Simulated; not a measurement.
# TlPt3, a composed functional: a self-consistent calculation at fixed positions

Program: an electronic-structure code (development build), plane waves with its own PAW datasets. The cell is a known structure type with other elements put in, then strained and with its atoms displaced. It was generated, and needn't be a real material.

## Input

Lengths are in Å, energies in eV and positions fractional. Keys for the starting density, mixing and convergence are left out.

```yaml
crystal:
  lattice:
    - [4.206456, -0.123949, -0.013443]
    - [-0.123949, 4.041099, -0.115792]
    - [-0.013443, -0.115792, 3.870832]
  atoms:
    - { symbol: Tl, position: [0.008024, 0.994409, 0.023892] }
    - { symbol: Pt, position: [0.008001, 0.514264, 0.497674] }
    - { symbol: Pt, position: [0.48224, 0.986307, 0.478708] }
    - { symbol: Pt, position: [0.508778, 0.504493, 0.987382] }
kpoints:
  mp_grid: { grid: [4, 5, 5], shift: [0.5, 0.0, 0.5] }
magnetization:
  spin_polarized: false
scf:
  occupations: { method: fermi_dirac }
  lower_state_search: "off"
hamiltonian:
  pseudopotentials: { kind: paw }
  xc: { exchange: { rpbe: 0.68, rpw86: 0.32 }, correlation: lda }
basis:
  ecutwfc: 420
```

## Result

- Free energy: -49521.0299 eV per cell, -12380.2575 eV per atom (its zero depends on the PAW datasets)
- Energy extrapolated to zero smearing: -49520.9803 eV per cell
- Valence electrons: 67
- k-points at the start of the run: 50
- Spin: not polarised

Electrons near each atom are the smooth valence density's integral over a sphere (radii in Å: Tl 1.40, Pt 1.40). The spheres may overlap, only waves up to 11 Å⁻¹ are summed, and the values aren't ionic charges.

| Atom | Electrons |
|---|---|
| Tl 1 | 11.60 |
| Pt 2 | 17.11 |
| Pt 3 | 17.12 |
| Pt 4 | 17.08 |

Long-wave Fourier components of the smooth valence density, as its integral over the cell times exp(-iG·r), in electrons:

| h k l | d, Å | Re | Im |
|---|---|---|---|
| 1 0 0 | 4.200 | -4.56 | -1.93 |
| 0 1 0 | 4.030 | -4.58 | 3.06 |
| 0 0 1 | 3.866 | -4.54 | -2.21 |
| 1 -1 0 | 3.000 | -4.01 | -1.60 |
| 0 1 -1 | 2.876 | -3.96 | 1.75 |
| 1 0 -1 | 2.858 | -3.77 | 2.50 |
| 1 0 1 | 2.831 | -4.26 | 1.35 |
| 1 1 0 | 2.824 | -3.57 | -1.55 |
| 0 1 1 | 2.711 | -3.51 | -4.11 |
| 1 -1 1 | 2.414 | 30.6 | 1.06 |
| 1 1 -1 | 2.334 | 29.2 | -1.39 |
| 1 -1 -1 | 2.329 | 29.3 | -1.22 |
| 1 1 1 | 2.231 | 27.1 | 0.74 |
| 2 0 0 | 2.100 | 24.8 | -0.35 |

This state isn't known to be the ground state.
